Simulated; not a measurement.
# Ba2Y2Ag2Te6, a composed functional: a self-consistent calculation at fixed positions

Program: an electronic-structure code (development build), plane waves with its own PAW datasets. The cell matches entry 1509226 of the Crystallography Open Database, at 0.967 times its volume per atom.

## Input

Lengths are in Å, energies in eV and positions fractional. Keys for the starting density, mixing and convergence are left out.

```yaml
crystal:
  lattice:
    - [2.21339879, 7.34421467, 0.0]
    - [2.21339879, -7.34421467, 0.0]
    - [0.0, 0.0, -11.20813375]
  atoms:
    - { symbol: Ba, position: [0.75483, 0.24517, 0.75] }
    - { symbol: Ba, position: [0.24517, 0.75483, 0.25] }
    - { symbol: "Y", position: [0.0, 0.0, 0.0] }
    - { symbol: "Y", position: [0.0, 0.0, 0.5] }
    - { symbol: Ag, position: [0.46833, 0.53167, 0.75] }
    - { symbol: Ag, position: [0.53167, 0.46833, 0.25] }
    - { symbol: Te, position: [0.36053, 0.63947, 0.94967] }
    - { symbol: Te, position: [0.63947, 0.36053, 0.44967] }
    - { symbol: Te, position: [0.63947, 0.36053, 0.05033] }
    - { symbol: Te, position: [0.36053, 0.63947, 0.55033] }
    - { symbol: Te, position: [0.07954, 0.92046, 0.75] }
    - { symbol: Te, position: [0.92046, 0.07954, 0.25] }
kpoints:
  mp_grid: { grid: [4, 4, 2], shift: [0.0, 0.0, 0.0] }
magnetization:
  spin_polarized: false
scf:
  occupations: { method: fermi_dirac }
  lower_state_search: "off"
hamiltonian:
  pseudopotentials: { kind: paw }
  xc: { exchange: { rpbe: 0.18, rpw86: 0.82 }, correlation: lda }
basis:
  ecutwfc: 420
```

## Result

- Free energy: -77852.3690 eV per cell, -6487.6974 eV per atom (its zero depends on the PAW datasets)
- Energy extrapolated to zero smearing: -77852.3678 eV per cell
- Valence electrons: 176
- k-points at the start of the run: 14
- Spin: not polarised

Electrons near each atom are the smooth valence density's integral over a sphere (radii in Å: Ba 1.40, Y 1.40, Ag 1.40, Te 1.40). The spheres may overlap, only waves up to 11 Å⁻¹ are summed, and the values aren't ionic charges.

| Atom | Electrons |
|---|---|
| Ba 1 | 7.38 |
| Ba 2 | 7.38 |
| Y 3 | 8.84 |
| Y 4 | 8.84 |
| Ag 5 | 18.20 |
| Ag 6 | 18.20 |
| Te 7 | 14.33 |
| Te 8 | 14.33 |
| Te 9 | 14.33 |
| Te 10 | 14.33 |
| Te 11 | 14.38 |
| Te 12 | 14.38 |

Long-wave Fourier components of the smooth valence density, as its integral over the cell times exp(-iG·r), in electrons:

| h k l | d, Å | Re | Im |
|---|---|---|---|
| 1 -1 0 | 7.344 | 40.3 | 0.00 |
| 1 -1 1 | 6.143 | -7.73 | 0.00 |
| 1 -1 -1 | 6.143 | 7.73 | 0.00 |
| 0 0 2 | 5.604 | -13.7 | 0.00 |
| 1 -1 2 | 4.455 | -23.0 | 0.00 |
| 1 -1 -2 | 4.455 | -23.0 | 0.00 |
| 0 1 0 | 4.239 | -25.1 | 0.00 |
| 1 0 0 | 4.239 | -25.1 | 0.00 |
| 0 1 1 | 3.965 | -18.0 | 0.00 |
| 0 1 -1 | 3.965 | 18.0 | 0.00 |
| 1 0 1 | 3.965 | 18.0 | 0.00 |
| 1 0 -1 | 3.965 | -18.0 | 0.00 |
| 2 -2 0 | 3.672 | -8.63 | 0.00 |
| 2 -2 1 | 3.490 | 5.40 | 0.00 |

This state isn't known to be the ground state.
